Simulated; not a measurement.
# TmCl2, PBEsol +U with spin-orbit coupling: a self-consistent calculation at fixed positions

Program: an electronic-structure code (development build), plane waves with its own PAW datasets. The cell is a known structure type with other elements put in, at an estimated volume. It was generated, and needn't be a real material.

## Input

Lengths are in Å, energies in eV and positions fractional. Keys for the starting density, mixing and convergence are left out.

```yaml
crystal:
  lattice:
    - [0.0, 3.3401492, 3.3401492]
    - [3.3401492, 0.0, 3.3401492]
    - [3.3401492, 3.3401492, 0.0]
  atoms:
    - { symbol: Tm, position: [0.0, 0.0, 0.0] }
    - { symbol: Cl, position: [0.25, 0.25, 0.25] }
    - { symbol: Cl, position: [0.75, 0.75, 0.75] }
kpoints:
  mp_grid: { grid: [5, 5, 5], shift: [0.0, 0.0, 0.0] }
magnetization:
  noncollinear: true
  spin_orbit: true
scf:
  occupations: { method: gaussian, width: 0.0294 }
hamiltonian:
  pseudopotentials: { kind: paw_fr }
  xc: pbesol
  hubbard:
    projectors: all-electron-ortho-atomic
    sites: [{ species: Tm, l: f, u_eff: 4.29 }]
basis:
  ecutwfc: 420
```

## Result

- Free energy: -14937.1510 eV per cell, -4979.0503 eV per atom (its zero depends on the PAW datasets)
- Energy extrapolated to zero smearing: -14937.1431 eV per cell
- Valence electrons: 37
- k-points at the start of the run: 63 (the crystal's symmetry wasn't imposed)
- Spin: spinor wavefunctions, with every site's spin moment under 0.01 μB

Electrons near each atom are the smooth valence density's integral over a sphere (radii in Å: Tm 1.40, Cl 1.28). The spheres may overlap, only waves up to 11 Å⁻¹ are summed, and the values aren't ionic charges.

| Atom | Electrons |
|---|---|
| Tm 1 | 20.87 |
| Cl 2 | 6.25 |
| Cl 3 | 6.25 |

Eigenvalues of the Hubbard occupation matrices (spin and orbital together):

- Tm 1 4f: 0.49 0.49 1.00 1.00 1.00 1.00 1.00 1.00 1.00 1.00 1.00 1.00 1.00 1.00

Long-wave Fourier components of the smooth valence density, as the integral over the cell of the density times exp(-iG·r), in electrons:

| h k l | d, Å | Re | Im |
|---|---|---|---|
| 0 0 1 | 3.857 | 17.9 | 0.00 |
| 0 1 0 | 3.857 | 17.9 | 0.00 |
| 1 0 0 | 3.857 | 17.9 | 0.00 |
| 1 1 1 | 3.857 | 17.9 | 0.00 |
| 0 1 1 | 3.340 | 8.69 | 0.00 |
| 1 0 1 | 3.340 | 8.69 | 0.00 |
| 1 1 0 | 3.340 | 8.69 | 0.00 |
| 0 1 -1 | 2.362 | 18.2 | 0.00 |
| 1 0 -1 | 2.362 | 18.2 | 0.00 |
| 1 1 2 | 2.362 | 18.2 | 0.00 |
| 1 2 1 | 2.362 | 18.2 | 0.00 |
| 1 -1 0 | 2.362 | 18.2 | 0.00 |
| 2 1 1 | 2.362 | 18.2 | 0.00 |
| 0 1 2 | 2.014 | 11.9 | 0.00 |

A later search on this cell and these settings reached a lower state, so the state above isn't the ground state. An open f shell has many self-consistent states, and a run often ends in a higher one.
